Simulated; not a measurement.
# Sr4O8Pb2, r2SCAN: a self-consistent calculation at fixed positions

Program: an electronic-structure code (development build), plane waves with its own PAW datasets. The cell is strained, with displaced atoms. It was generated, and needn't be a real material.

## Input

Lengths are in Å, energies in eV and positions fractional. Keys for the starting density, mixing and convergence are left out.

```yaml
crystal:
  lattice:
    - [6.12418, -0.007233, 0.035709]
    - [-0.011822, 9.815228, -0.222363]
    - [0.020294, -0.077319, 3.275578]
  atoms:
    - { symbol: Sr, position: [0.080797, 0.323542, 0.493061] }
    - { symbol: Sr, position: [0.92913, 0.67807, 0.504397] }
    - { symbol: Sr, position: [0.576858, 0.176668, 0.494784] }
    - { symbol: Sr, position: [0.426134, 0.816921, 0.500983] }
    - { symbol: O, position: [0.357485, 0.313825, 0.998129] }
    - { symbol: O, position: [0.628208, 0.690584, 0.012203] }
    - { symbol: O, position: [0.868047, 0.187044, 0.995226] }
    - { symbol: O, position: [0.14158, 0.805199, 0.009829] }
    - { symbol: O, position: [0.214386, 0.054235, 0.49687] }
    - { symbol: O, position: [0.788982, 0.943631, 0.510419] }
    - { symbol: O, position: [0.723761, 0.451775, 0.502814] }
    - { symbol: O, position: [0.286077, 0.545655, 0.484655] }
    - { symbol: Pb, position: [0.996516, 0.002208, 0.013404] }
    - { symbol: Pb, position: [0.501512, 0.498855, 0.995048] }
kpoints:
  mp_grid: { grid: [3, 2, 6], shift: [0.0, 0.0, 0.5] }
magnetization:
  spin_polarized: false
scf:
  occupations: { method: fermi_dirac }
  lower_state_search: "off"
hamiltonian:
  pseudopotentials: { kind: paw }
  xc: r2scan
basis:
  ecutwfc: 500
```

## Result

- Free energy: -42620.0478 eV per cell, -3044.2891 eV per atom (its zero depends on the PAW datasets)
- Energy extrapolated to zero smearing: -42620.0478 eV per cell
- Valence electrons: 116
- k-points at the start of the run: 18
- Spin: not polarised

Electrons near each atom are the smooth valence density's integral over a sphere (radii in Å: Sr 1.40, O 0.95, Pb 1.40). The spheres may overlap, only waves up to 11 Å⁻¹ are summed, and the values aren't ionic charges.

| Atom | Electrons |
|---|---|
| Sr 1 | 8.25 |
| Sr 2 | 8.22 |
| Sr 3 | 8.20 |
| Sr 4 | 8.26 |
| O 5 | 5.81 |
| O 6 | 5.80 |
| O 7 | 5.81 |
| O 8 | 5.77 |
| O 9 | 5.72 |
| O 10 | 5.73 |
| O 11 | 5.72 |
| O 12 | 5.75 |
| Pb 13 | 12.44 |
| Pb 14 | 12.48 |

Long-wave Fourier components of the smooth valence density, as the integral over the cell of the density times exp(-iG·r), in electrons:

| h k l | d, Å | Re | Im |
|---|---|---|---|
| 0 1 0 | 9.807 | -0.65 | 0.10 |
| 1 0 0 | 6.124 | 0.35 | -0.51 |
| 1 -1 0 | 5.199 | 20.8 | 1.39 |
| 1 1 0 | 5.190 | 20.1 | 0.11 |
| 0 2 0 | 4.904 | 4.74 | -0.30 |
| 1 -2 0 | 3.831 | -6.91 | 1.17 |
| 1 2 0 | 3.824 | 7.61 | 0.61 |
| 0 0 1 | 3.273 | -4.80 | -1.26 |
| 0 3 0 | 3.269 | -0.92 | -2.32 |
| 0 1 -1 | 3.148 | -0.18 | 0.16 |
| 0 1 1 | 3.062 | 0.45 | -0.41 |
| 2 0 0 | 3.062 | 6.65 | 0.43 |
| 2 -1 0 | 2.924 | -0.70 | -0.51 |
| 2 1 0 | 2.921 | 1.34 | 1.06 |

This state isn't known to be the ground state.
